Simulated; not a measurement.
# MgO, PBE: a self-consistent calculation at fixed positions

Program: an electronic-structure code (development build), plane waves with its own PAW datasets. The cell matches entry 1011173 of the Crystallography Open Database, at 1.128 times its volume per atom.

## Input

Lengths are in Å, energies in eV and positions fractional. Keys for the starting density, mixing and convergence are left out.

```yaml
crystal:
  lattice:
    - [0.0, 2.196653, 2.196653]
    - [2.196653, 0.0, 2.196653]
    - [2.196653, 2.196653, 0.0]
  atoms:
    - { symbol: Mg, position: [0.0, 0.0, 0.0] }
    - { symbol: O, position: [0.5, 0.5, 0.5] }
kpoints:
  mp_grid: { grid: [7, 7, 7], shift: [0.0, 0.0, 0.0] }
magnetization:
  spin_polarized: false
scf:
  occupations: { method: fermi_dirac }
  lower_state_search: "off"
hamiltonian:
  pseudopotentials: { kind: paw }
  xc: pbe
basis:
  ecutwfc: 420
```

## Result

- Free energy: -2494.0604 eV per cell, -1247.0302 eV per atom (its zero depends on the PAW datasets)
- Energy extrapolated to zero smearing: -2494.0604 eV per cell
- Valence electrons: 16
- k-points at the start of the run: 20
- Spin: not polarised

Electrons near each atom are the smooth valence density's integral over a sphere (radii in Å: Mg 1.40, O 0.95). The spheres may overlap, only waves up to 11 Å⁻¹ are summed, and the values aren't ionic charges.

| Atom | Electrons |
|---|---|
| Mg 1 | 9.38 |
| O 2 | 5.71 |

Long-wave Fourier components of the smooth valence density, as its integral over the cell times exp(-iG·r), in electrons:

| h k l | d, Å | Re | Im |
|---|---|---|---|
| 0 0 1 | 2.537 | 2.57 | 0.00 |
| 0 1 0 | 2.537 | 2.57 | 0.00 |
| 1 0 0 | 2.537 | 2.57 | 0.00 |
| 1 1 1 | 2.537 | 2.57 | 0.00 |
| 0 1 1 | 2.197 | 9.54 | 0.00 |
| 1 0 1 | 2.197 | 9.54 | 0.00 |
| 1 1 0 | 2.197 | 9.54 | 0.00 |
| 0 1 -1 | 1.553 | 6.64 | 0.00 |
| 1 0 -1 | 1.553 | 6.64 | 0.00 |
| 1 1 2 | 1.553 | 6.64 | 0.00 |
| 1 2 1 | 1.553 | 6.64 | 0.00 |
| 1 -1 0 | 1.553 | 6.64 | 0.00 |
| 2 1 1 | 1.553 | 6.64 | 0.00 |
| 1 1 -1 | 1.325 | 2.70 | 0.00 |

This state isn't known to be the ground state.
